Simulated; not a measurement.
# Er4Ba2Co2O10, PBE: a self-consistent calculation at fixed positions

Program: an electronic-structure code (development build), plane waves with its own PAW datasets. The cell is a known structure type with other elements put in, then strained and with its atoms displaced. It was generated, and needn't be a real material.

## Input

Lengths are in Å, energies in eV and positions fractional. Keys for the starting density, mixing and convergence are left out.

```yaml
crystal:
  lattice:
    - [-0.094533, 5.788331, -0.033611]
    - [7.474051, -0.123657, 0.033945]
    - [1.795711, 2.896325, -5.679548]
  atoms:
    - { symbol: Er, position: [0.163727, 0.098136, 0.611911], spin: 3.0 }
    - { symbol: Er, position: [0.227366, 0.603342, 0.604397], spin: 3.0 }
    - { symbol: Er, position: [0.792098, 0.377672, 0.41975], spin: 3.0 }
    - { symbol: Er, position: [0.789079, 0.901977, 0.393803], spin: 3.0 }
    - { symbol: Ba, position: [0.487417, 0.985871, 0.007753] }
    - { symbol: Ba, position: [0.482974, 0.510293, 0.012207] }
    - { symbol: Co, position: [0.997542, 0.253589, 0.9973], spin: 3.0 }
    - { symbol: Co, position: [0.031309, 0.760993, 0.966793], spin: 3.0 }
    - { symbol: O, position: [0.370062, 0.285196, 0.693573] }
    - { symbol: O, position: [0.382011, 0.826481, 0.738736] }
    - { symbol: O, position: [0.897507, 0.32942, 0.696396] }
    - { symbol: O, position: [0.901693, 0.819545, 0.711017] }
    - { symbol: O, position: [0.602222, 0.173269, 0.257494] }
    - { symbol: O, position: [0.603248, 0.665516, 0.27564] }
    - { symbol: O, position: [0.090711, 0.135588, 0.307425] }
    - { symbol: O, position: [0.066636, 0.672017, 0.289802] }
    - { symbol: O, position: [0.033353, 0.974909, 0.020293] }
    - { symbol: O, position: [0.979839, 0.503652, 0.024179] }
kpoints:
  mp_grid: { grid: [4, 3, 3], shift: [0.5, 0.5, 0.0] }
magnetization:
  spin_polarized: true
scf:
  occupations: { method: fermi_dirac }
hamiltonian:
  pseudopotentials: { kind: paw }
  xc: pbe
basis:
  ecutwfc: 420
```

## Result

- Free energy: -76193.7304 eV per cell, -4232.9850 eV per atom (its zero depends on the PAW datasets)
- Energy extrapolated to zero smearing: -76193.5740 eV per cell
- Valence electrons: 202
- k-points at the start of the run: 18
- Spin: collinear

Electrons near each atom are the smooth valence density's integral over a sphere (radii in Å: Er 1.40, Ba 1.40, Co 1.39, O 0.95). The spheres may overlap, only waves up to 11 Å⁻¹ are summed, and the values aren't ionic charges. The spin moments are the program's own, from other spheres that don't overlap.

| Atom | Electrons | Spin moment, μB |
|---|---|---|
| Er 1 | 20.17 | 2.77 |
| Er 2 | 19.98 | 2.67 |
| Er 3 | 20.08 | 2.76 |
| Er 4 | 20.10 | 2.75 |
| Ba 5 | 7.44 | 0.00 |
| Ba 6 | 7.39 | 0.00 |
| Co 7 | 16.72 | 2.17 |
| Co 8 | 17.89 | 1.15 |
| O 9 | 5.70 | 0.08 |
| O 10 | 5.70 | 0.05 |
| O 11 | 5.67 | 0.09 |
| O 12 | 5.65 | 0.07 |
| O 13 | 5.62 | 0.08 |
| O 14 | 5.64 | 0.04 |
| O 15 | 5.68 | 0.08 |
| O 16 | 5.62 | 0.05 |
| O 17 | 5.84 | 0.09 |
| O 18 | 5.76 | 0.12 |

Long-wave Fourier components of the smooth valence density, as its integral over the cell times exp(-iG·r), in electrons:

| h k l | d, Å | Re | Im |
|---|---|---|---|
| 0 1 0 | 7.114 | 4.95 | 0.65 |
| 0 0 1 | 5.671 | -15.7 | 3.60 |
| 0 1 1 | 5.291 | -0.77 | 4.40 |
| 1 0 1 | 5.178 | 51.5 | -0.96 |
| 1 0 0 | 5.130 | 50.9 | -2.56 |
| 1 -1 0 | 4.541 | -0.58 | 2.81 |
| 1 1 1 | 4.420 | -0.69 | 2.50 |
| 1 -1 1 | 3.986 | -3.12 | -5.85 |
| 0 1 -1 | 3.893 | 2.27 | 5.84 |
| 1 1 0 | 3.863 | 11.3 | -3.74 |
| 0 2 0 | 3.557 | -14.8 | 1.22 |
| 0 2 1 | 3.539 | -10.2 | -4.46 |
| 1 -1 -1 | 3.223 | -5.20 | -5.20 |
| 1 1 2 | 3.202 | 1.58 | -7.29 |

This state isn't known to be the ground state. An open f shell has many self-consistent states, and a run often ends in a higher one.
